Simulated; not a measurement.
# Ba4Bi4Zn2, a composed functional: a self-consistent calculation at fixed positions

Program: an electronic-structure code (development build), plane waves with its own PAW datasets. The cell is strained, with displaced atoms. It was generated, and needn't be a real material.

## Input

Lengths are in Å, energies in eV and positions fractional. Keys for the starting density, mixing and convergence are left out.

```yaml
crystal:
  lattice:
    - [0.035171, 0.039557, 7.067285]
    - [7.377272, -3.632006, 3.548866]
    - [7.383861, 3.714177, -3.477796]
  atoms:
    - { symbol: Ba, position: [0.31065, 0.048446, 0.684991] }
    - { symbol: Ba, position: [0.721136, 0.954091, 0.33004] }
    - { symbol: Ba, position: [0.166933, 0.698638, 0.056926] }
    - { symbol: Ba, position: [0.728635, 0.369026, 0.932693] }
    - { symbol: Bi, position: [0.333476, 0.804813, 0.421418] }
    - { symbol: Bi, position: [0.694214, 0.183687, 0.589901] }
    - { symbol: Bi, position: [0.173207, 0.4148, 0.819652] }
    - { symbol: Bi, position: [0.790732, 0.628616, 0.1732] }
    - { symbol: Zn, position: [0.251541, 0.460741, 0.497864] }
    - { symbol: Zn, position: [0.771624, 0.518012, 0.475583] }
kpoints:
  mp_grid: { grid: [2, 2, 2], shift: [0, 0, 0] }
magnetization:
  spin_polarized: false
scf:
  occupations: { method: fermi_dirac }
hamiltonian:
  pseudopotentials: { kind: paw }
  xc: { exchange: pbesol, correlation: pbesol, exx: { coeff: 0.42 } }
basis:
  ecutwfc: 420
```

## Result

The hybrid ran on the mesh above. Its free energy and density were then corrected to a 4×3×3 mesh, by adding the change that a PBEsol run showed between the two meshes.

- Free energy: -79507.3202 eV per cell, -7950.7320 eV per atom (its zero depends on the PAW datasets)
- Valence electrons: 124
- k-points at the start of the run: 8
- Spin: not polarised

Electrons near each atom are the smooth valence density's integral over a sphere (radii in Å: Ba 1.40, Bi 1.40, Zn 1.40). The spheres may overlap, only waves up to 11 Å⁻¹ are summed, and the values aren't ionic charges.

| Atom | Electrons |
|---|---|
| Ba 1 | 7.32 |
| Ba 2 | 7.32 |
| Ba 3 | 7.32 |
| Ba 4 | 7.30 |
| Bi 5 | 12.96 |
| Bi 6 | 13.01 |
| Bi 7 | 12.97 |
| Bi 8 | 13.10 |
| Zn 9 | 11.16 |
| Zn 10 | 11.15 |

Long-wave Fourier components of the smooth valence density, as its integral over the cell times exp(-iG·r), in electrons:

| h k l | d, Å | Re | Im |
|---|---|---|---|
| 0 1 1 | 7.380 | 26.8 | 3.10 |
| 0 0 1 | 6.634 | -25.5 | 0.03 |
| 0 1 0 | 6.575 | -25.1 | 3.21 |
| 1 1 0 | 6.398 | -6.98 | 1.86 |
| 1 0 -1 | 6.350 | -2.03 | 0.73 |
| 1 0 0 | 5.134 | -1.45 | 2.86 |
| 1 1 -1 | 5.078 | 1.76 | 0.29 |
| 1 1 1 | 4.244 | -14.4 | 1.88 |
| 1 -1 -1 | 4.186 | 18.3 | -1.46 |
| 1 0 -2 | 4.185 | -19.3 | 0.31 |
| 1 2 0 | 4.182 | 30.2 | -1.16 |
| 0 1 2 | 4.116 | -17.5 | -5.43 |
| 0 2 1 | 4.074 | -19.3 | 3.71 |
| 1 2 1 | 4.056 | -11.6 | -2.26 |

This state isn't known to be the ground state.
